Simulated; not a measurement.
# O6Ba2Sb2, r2SCAN: a self-consistent calculation at fixed positions

Program: an electronic-structure code (development build), plane waves with its own PAW datasets. The cell is a known structure type with other elements put in, at an estimated volume, with no exact symmetry. It was generated, and needn't be a real material.

## Input

Lengths are in Å, energies in eV and positions fractional. Keys for the starting density, mixing and convergence are left out.

```yaml
crystal:
  lattice:
    - [4.60529316, 0.01380244, -0.01909974]
    - [0.01770576, 5.84211304, -0.01958076]
    - [-2.0218502, -0.02842963, 6.84589491]
  atoms:
    - { symbol: O, position: [0.178806, 0.020022, 0.323414] }
    - { symbol: O, position: [0.806859, 0.507314, 0.688175] }
    - { symbol: O, position: [0.788892, 0.981818, 0.683437] }
    - { symbol: O, position: [0.171639, 0.480171, 0.335219] }
    - { symbol: O, position: [0.657985, 0.239935, 0.10159] }
    - { symbol: O, position: [0.378727, 0.74342, 0.891392] }
    - { symbol: Ba, position: [0.306511, 0.235181, 0.699121] }
    - { symbol: Ba, position: [0.658312, 0.769074, 0.298117] }
    - { symbol: Sb, position: [0.088311, 0.251018, 0.147937] }
    - { symbol: Sb, position: [0.927045, 0.771823, 0.847836] }
kpoints:
  mp_grid: { grid: [4, 3, 3], shift: [0.5, 0.5, 0.5] }
magnetization:
  spin_polarized: false
scf:
  occupations: { method: fermi_dirac }
  lower_state_search: "off"
hamiltonian:
  pseudopotentials: { kind: paw }
  xc: r2scan
basis:
  ecutwfc: 500
```

## Result

- Free energy: -28341.4537 eV per cell, -2834.1454 eV per atom (its zero depends on the PAW datasets)
- Energy extrapolated to zero smearing: -28341.4083 eV per cell
- Valence electrons: 86
- k-points at the start of the run: 18
- Spin: not polarised

Electrons near each atom are the smooth valence density's integral over a sphere (radii in Å: O 0.95, Ba 1.40, Sb 1.40). The spheres may overlap, only waves up to 11 Å⁻¹ are summed, and the values aren't ionic charges.

| Atom | Electrons |
|---|---|
| O 1 | 5.79 |
| O 2 | 5.68 |
| O 3 | 5.90 |
| O 4 | 5.73 |
| O 5 | 5.65 |
| O 6 | 5.59 |
| Ba 7 | 7.34 |
| Ba 8 | 7.33 |
| Sb 9 | 14.01 |
| Sb 10 | 14.12 |

Long-wave Fourier components of the smooth valence density, as its integral over the cell times exp(-iG·r), in electrons:

| h k l | d, Å | Re | Im |
|---|---|---|---|
| 0 0 1 | 6.837 | 9.62 | 0.83 |
| 0 1 0 | 5.842 | 3.17 | -0.69 |
| 0 1 -1 | 4.456 | 16.3 | -0.56 |
| 0 1 1 | 4.427 | -14.7 | 0.43 |
| 1 0 0 | 4.411 | 15.5 | -0.09 |
| 1 0 -1 | 4.314 | 15.9 | 1.32 |
| 1 1 0 | 3.527 | -11.7 | -0.60 |
| 1 -1 0 | 3.514 | 11.5 | 2.85 |
| 1 1 -1 | 3.484 | 18.9 | -0.97 |
| 1 -1 -1 | 3.457 | -16.6 | -0.35 |
| 0 0 2 | 3.419 | -22.5 | 0.99 |
| 1 0 1 | 3.300 | -9.32 | 0.17 |
| 1 0 -2 | 3.180 | -16.0 | -1.57 |
| 0 1 -2 | 2.959 | 26.1 | -0.95 |

This state isn't known to be the ground state.
